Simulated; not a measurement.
# BH2, LDA: a self-consistent calculation at fixed positions

Program: an electronic-structure code (development build), plane waves with its own PAW datasets. The system is an isolated atom, molecule or cluster in a periodic box.

## Input

Lengths are in Å, energies in eV and positions fractional. Keys for the starting density, mixing and convergence are left out.

```yaml
crystal:
  lattice:
    - [9.200795, 0.0, 0.0]
    - [0.0, 8.578269, 0.0]
    - [0.0, 0.0, 9.177713]
  atoms:
    - { symbol: B, position: [0.50990013, 0.459698475, 0.484262647], spin: 1.0 }
    - { symbol: H, position: [0.57067884, 0.540301525, 0.425836224] }
    - { symbol: H, position: [0.42932116, 0.499801548, 0.574163776] }
kpoints:
  mp_grid: { grid: [1, 1, 1], shift: [0.0, 0.0, 0.0] }
magnetization:
  spin_polarized: true
scf:
  occupations: { method: gaussian, width: 0.0855 }
hamiltonian:
  pseudopotentials: { kind: paw }
  xc: lda
basis:
  ecutwfc: 420
```

## Result

- Free energy: -176.3200 eV per cell, -58.7733 eV per atom (its zero depends on the PAW datasets)
- Energy extrapolated to zero smearing: -176.3200 eV per cell
- Valence electrons: 5
- k-points at the start of the run: 1
- Spin: collinear
- Total spin moment of the cell: about 1.0 μB

Electrons near each atom are the smooth valence density's integral over a sphere (radii in Å: B 1.15, H 0.66). The spheres may overlap, only waves up to 11 Å⁻¹ are summed, and the values aren't ionic charges. The spin moments are the program's own, from other spheres that don't overlap.

| Atom | Electrons | Spin moment, μB |
|---|---|---|
| B 1 | 2.92 | 0.07 |
| H 2 | 0.91 | 0.01 |
| H 3 | 0.80 | 0.01 |

Long-wave Fourier components of the smooth valence density, as its integral over the cell times exp(-iG·r), in electrons:

| h k l | d, Å | Re | Im |
|---|---|---|---|
| 1 0 0 | 9.201 | -4.47 | 0.17 |
| 0 0 1 | 9.178 | -4.43 | -0.28 |
| 0 1 0 | 8.578 | -4.41 | -0.48 |
| 1 0 1 | 6.498 | 4.41 | 0.10 |
| 1 0 -1 | 6.498 | 3.53 | -0.39 |
| 1 1 0 | 6.274 | 3.89 | 0.31 |
| 1 -1 0 | 6.274 | 4.01 | -0.58 |
| 0 1 1 | 6.267 | 3.94 | 0.66 |
| 0 1 -1 | 6.267 | 3.89 | 0.22 |
| 1 1 1 | 5.180 | -3.89 | -0.47 |
| 1 1 -1 | 5.180 | -3.04 | -0.11 |
| 1 -1 1 | 5.180 | -3.96 | 0.31 |
| 1 -1 -1 | 5.180 | -3.18 | 0.73 |
| 2 0 0 | 4.600 | 3.19 | -0.27 |

This state isn't known to be the ground state.
